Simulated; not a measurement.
# Rh2Pb4, a composed functional: a self-consistent calculation at fixed positions

Program: an electronic-structure code (development build), plane waves with its own PAW datasets. The cell matches entry 1523056 of the Crystallography Open Database, at 1.000 times its volume per atom.

## Input

Lengths are in Å, energies in eV and positions fractional. Keys for the starting density, mixing and convergence are left out.

```yaml
crystal:
  lattice:
    - [-3.32581263, 3.32581263, 2.92677512]
    - [3.32581263, -3.32581263, 2.92677512]
    - [3.32581263, 3.32581263, -2.92677512]
  atoms:
    - { symbol: Rh, position: [0.25, 0.25, 0.0], spin: 1.0 }
    - { symbol: Rh, position: [0.75, 0.75, 0.0], spin: 1.0 }
    - { symbol: Pb, position: [0.658, 0.158, 0.816] }
    - { symbol: Pb, position: [0.158, 0.342, 0.5] }
    - { symbol: Pb, position: [0.342, 0.842, 0.184] }
    - { symbol: Pb, position: [0.842, 0.658, 0.5] }
kpoints:
  mp_grid: { grid: [3, 3, 2], shift: [0, 0, 0] }
magnetization:
  spin_polarized: true
scf:
  occupations: { method: gaussian, width: 0.2635 }
hamiltonian:
  pseudopotentials: { kind: paw }
  xc: { exchange: pbe, correlation: pbe, exx: { coeff: 0.249 } }
basis:
  ecutwfc: 420
```

## Result

The hybrid ran on the mesh above. Its free energy and density were then corrected to a 4×4×4 mesh, by adding the change that a PBE run showed between the two meshes.

- Free energy: -60437.3223 eV per cell, -10072.8870 eV per atom (its zero depends on the PAW datasets)
- Valence electrons: 90
- Spin: collinear, with every site's spin moment under 0.01 μB

Electrons near each atom are the smooth valence density's integral over a sphere (radii in Å: Rh 1.40, Pb 1.40). The spheres may overlap, only waves up to 11 Å⁻¹ are summed, and the values aren't ionic charges.

| Atom | Electrons |
|---|---|
| Rh 1 | 16.27 |
| Rh 2 | 16.27 |
| Pb 3 | 12.06 |
| Pb 4 | 12.06 |
| Pb 5 | 12.06 |
| Pb 6 | 12.06 |

Long-wave Fourier components of the smooth valence density, as its integral over the cell times exp(-iG·r), in electrons:

| h k l | d, Å | Re | Im |
|---|---|---|---|
| 0 0 1 | 4.703 | 15.5 | 0.00 |
| 1 -1 0 | 4.703 | 15.5 | 0.00 |
| 1 -1 1 | 3.326 | 10.1 | 0.00 |
| 1 -1 -1 | 3.326 | 10.1 | 0.00 |
| 1 1 -1 | 2.927 | 8.07 | 0.00 |
| 0 1 1 | 2.652 | 19.9 | 0.00 |
| 0 1 -2 | 2.652 | -19.9 | 0.00 |
| 1 0 1 | 2.652 | -19.9 | 0.00 |
| 1 0 -2 | 2.652 | 19.9 | 0.00 |
| 1 -2 0 | 2.652 | -19.9 | 0.00 |
| 1 -2 1 | 2.652 | 19.9 | 0.00 |
| 2 -1 0 | 2.652 | 19.9 | 0.00 |
| 2 -1 -1 | 2.652 | -19.9 | 0.00 |
| 0 2 -1 | 2.485 | -25.1 | 0.00 |

This state isn't known to be the ground state.
